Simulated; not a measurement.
# YIr2Si2, r2SCAN: a self-consistent calculation at fixed positions

Program: an electronic-structure code (development build), plane waves with its own PAW datasets. The cell is a known structure type with other elements put in, then strained and with its atoms displaced. It was generated, and needn't be a real material.

## Input

Lengths are in Å, energies in eV and positions fractional. Keys for the starting density, mixing and convergence are left out.

```yaml
crystal:
  lattice:
    - [-0.006001, 4.071776, 0.005015]
    - [4.062852, -0.006001, -0.01349]
    - [2.044232, 2.027011, -4.758501]
  atoms:
    - { symbol: "Y", position: [0.033944, 0.008126, 0.986089] }
    - { symbol: Ir, position: [0.749168, 0.26211, 0.490271] }
    - { symbol: Ir, position: [0.232838, 0.735475, 0.518113] }
    - { symbol: Si, position: [0.373752, 0.4124, 0.23246] }
    - { symbol: Si, position: [0.614654, 0.601561, 0.759887] }
kpoints:
  mp_grid: { grid: [5, 5, 4], shift: [0.5, 0.5, 0.0] }
magnetization:
  spin_polarized: false
scf:
  occupations: { method: fermi_dirac }
  lower_state_search: "off"
hamiltonian:
  pseudopotentials: { kind: paw }
  xc: r2scan
basis:
  ecutwfc: 500
```

## Result

- Free energy: -29040.7483 eV per cell, -5808.1497 eV per atom (its zero depends on the PAW datasets)
- Energy extrapolated to zero smearing: -29040.7261 eV per cell
- Valence electrons: 53
- k-points at the start of the run: 51
- Spin: not polarised

Electrons near each atom are the smooth valence density's integral over a sphere (radii in Å: Y 1.40, Ir 1.40, Si 1.40). The spheres may overlap, only waves up to 11 Å⁻¹ are summed, and the values aren't ionic charges.

| Atom | Electrons |
|---|---|
| Y 1 | 8.94 |
| Ir 2 | 16.39 |
| Ir 3 | 16.41 |
| Si 4 | 4.20 |
| Si 5 | 4.35 |

Long-wave Fourier components of the smooth valence density, as its integral over the cell times exp(-iG·r), in electrons:

| h k l | d, Å | Re | Im |
|---|---|---|---|
| 0 0 1 | 4.754 | -18.9 | 1.43 |
| 1 0 0 | 3.746 | 5.05 | -1.44 |
| 0 1 1 | 3.745 | 4.22 | 0.28 |
| 1 0 1 | 3.740 | 4.72 | -0.98 |
| 0 1 0 | 3.727 | 1.55 | -0.22 |
| 1 -1 0 | 2.880 | -12.4 | -1.59 |
| 1 1 1 | 2.872 | -12.4 | -1.57 |
| 0 1 2 | 2.507 | 6.37 | 0.45 |
| 1 0 -1 | 2.504 | 2.35 | -1.41 |
| 1 0 2 | 2.498 | 2.72 | -0.12 |
| 0 1 -1 | 2.491 | 7.31 | -0.50 |
| 1 -1 -1 | 2.470 | 19.7 | 0.19 |
| 1 1 2 | 2.461 | 19.8 | -0.18 |
| 1 -1 1 | 2.456 | 19.9 | 0.09 |

This state isn't known to be the ground state.
